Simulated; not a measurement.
# Sr2O6NH3, PBE: a self-consistent calculation at fixed positions

Program: an electronic-structure code (development build), plane waves with its own PAW datasets. The cell is a known structure type with other elements put in, at an estimated volume. It was generated, and needn't be a real material.

## Input

Lengths are in Å, energies in eV and positions fractional. Keys for the starting density, mixing and convergence are left out.

```yaml
crystal:
  lattice:
    - [3.389397, 5.870607, 0.0]
    - [-3.389397, 5.870607, 0.0]
    - [0.0, 0.0, 3.732267]
  atoms:
    - { symbol: Sr, position: [0.3333, 0.3334, 0.0] }
    - { symbol: Sr, position: [0.6667, 0.6666, 0.0] }
    - { symbol: O, position: [0.1796, 0.0, 0.0] }
    - { symbol: O, position: [0.0, 0.8204, 0.0] }
    - { symbol: O, position: [0.8204, 0.1796, 0.0] }
    - { symbol: "N", position: [0.0, 0.0, 0.0] }
    - { symbol: O, position: [0.4486, 0.5514, 0.5] }
    - { symbol: O, position: [0.5514, 0.0, 0.5] }
    - { symbol: O, position: [0.0, 0.4486, 0.5] }
    - { symbol: H, position: [0.308161, 0.691839, 0.5] }
    - { symbol: H, position: [0.691839, 0.0, 0.5] }
    - { symbol: H, position: [0.0, 0.308161, 0.5] }
kpoints:
  mp_grid: { grid: [3, 3, 5], shift: [0.0, 0.0, 0.0] }
magnetization:
  spin_polarized: false
scf:
  occupations: { method: fermi_dirac, width: 0.0668 }
  lower_state_search: "off"
hamiltonian:
  pseudopotentials: { kind: paw }
  xc: pbe
basis:
  ecutwfc: 420
```

## Result

- Free energy: -10928.3223 eV per cell, -910.6935 eV per atom (its zero depends on the PAW datasets)
- Energy extrapolated to zero smearing: -10928.3223 eV per cell
- Valence electrons: 64
- k-points at the start of the run: 12
- Spin: not polarised

Electrons near each atom are the smooth valence density's integral over a sphere (radii in Å: Sr 1.40, O 0.95, N 1.02, H 0.66). The spheres may overlap, only waves up to 11 Å⁻¹ are summed, and the values aren't ionic charges.

| Atom | Electrons |
|---|---|
| Sr 1 | 7.98 |
| Sr 2 | 7.98 |
| O 3 | 6.08 |
| O 4 | 6.08 |
| O 5 | 6.08 |
| N 6 | 7.16 |
| O 7 | 5.82 |
| O 8 | 5.82 |
| O 9 | 5.82 |
| H 10 | 1.11 |
| H 11 | 1.11 |
| H 12 | 1.11 |

Long-wave Fourier components of the smooth valence density, as its integral over the cell times exp(-iG·r), in electrons:

| h k l | d, Å | Re | Im |
|---|---|---|---|
| 0 1 0 | 5.871 | 1.83 | 0.00 |
| 1 0 0 | 5.871 | 1.83 | 0.00 |
| 1 1 0 | 5.871 | 1.83 | 0.00 |
| 0 0 1 | 3.732 | 12.7 | 0.00 |
| 1 -1 0 | 3.389 | 8.53 | 2.68 |
| 1 2 0 | 3.389 | 8.53 | 2.68 |
| 2 1 0 | 3.389 | 8.53 | -2.68 |
| 0 1 1 | 3.150 | 10.8 | 0.00 |
| 0 1 -1 | 3.150 | 10.8 | 0.00 |
| 1 0 1 | 3.150 | 10.8 | 0.00 |
| 1 0 -1 | 3.150 | 10.8 | 0.00 |
| 1 1 1 | 3.150 | 10.8 | 0.00 |
| 1 1 -1 | 3.150 | 10.8 | 0.00 |
| 0 2 0 | 2.935 | 8.49 | 0.00 |

This state isn't known to be the ground state.
